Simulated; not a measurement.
# CdAsY4, r2SCAN: a self-consistent calculation at fixed positions

Program: an electronic-structure code (development build), plane waves with its own PAW datasets. The cell is a known structure type with other elements put in, at an estimated volume. It was generated, and needn't be a real material.

## Input

Lengths are in Å, energies in eV and positions fractional. Keys for the starting density, mixing and convergence are left out.

```yaml
crystal:
  lattice:
    - [-3.23122, 3.23122, 4.378633]
    - [3.23122, -3.23122, 4.378633]
    - [3.23122, 3.23122, -4.378633]
  atoms:
    - { symbol: Cd, position: [0.0, 0.0, 0.0] }
    - { symbol: As, position: [0.25, 0.75, 0.5] }
    - { symbol: "Y", position: [0.389, 0.35, 0.503] }
    - { symbol: "Y", position: [0.65, 0.153, 0.039] }
    - { symbol: "Y", position: [0.847, 0.886, 0.497] }
    - { symbol: "Y", position: [0.114, 0.611, 0.961] }
kpoints:
  mp_grid: { grid: [4, 4, 4], shift: [0.0, 0.0, 0.0] }
magnetization:
  spin_polarized: false
scf:
  occupations: { method: fermi_dirac, width: 0.0528 }
  lower_state_search: "off"
hamiltonian:
  pseudopotentials: { kind: paw }
  xc: r2scan
basis:
  ecutwfc: 500
```

## Result

- Free energy: -28570.3798 eV per cell, -4761.7300 eV per atom (its zero depends on the PAW datasets)
- Energy extrapolated to zero smearing: -28570.3460 eV per cell
- Valence electrons: 79
- k-points at the start of the run: 14
- Spin: not polarised

Electrons near each atom are the smooth valence density's integral over a sphere (radii in Å: Cd 1.40, As 1.40, Y 1.40). The spheres may overlap, only waves up to 11 Å⁻¹ are summed, and the values aren't ionic charges.

| Atom | Electrons |
|---|---|
| Cd 1 | 19.38 |
| As 2 | 14.32 |
| Y 3 | 8.88 |
| Y 4 | 8.88 |
| Y 5 | 8.88 |
| Y 6 | 8.88 |

Long-wave Fourier components of the smooth valence density, as its integral over the cell times exp(-iG·r), in electrons:

| h k l | d, Å | Re | Im |
|---|---|---|---|
| 0 1 0 | 5.200 | 17.1 | 10.3 |
| 0 1 -1 | 5.200 | 17.1 | -10.3 |
| 1 0 0 | 5.200 | 17.1 | -10.3 |
| 1 0 -1 | 5.200 | 17.1 | 10.3 |
| 0 0 1 | 4.570 | 3.70 | 0.00 |
| 1 -1 0 | 4.570 | 3.70 | 0.00 |
| 1 1 -1 | 4.379 | 6.55 | 0.00 |
| 1 -1 -1 | 3.231 | 3.03 | 0.00 |
| 1 -1 1 | 3.231 | 3.03 | 0.00 |
| 0 2 -1 | 3.162 | 24.5 | -21.5 |
| 1 1 0 | 3.162 | 24.5 | 21.5 |
| 1 1 -2 | 3.162 | 24.5 | 21.5 |
| 2 0 -1 | 3.162 | 24.5 | -21.5 |
| 0 1 1 | 2.744 | 9.31 | -11.2 |

This state isn't known to be the ground state.
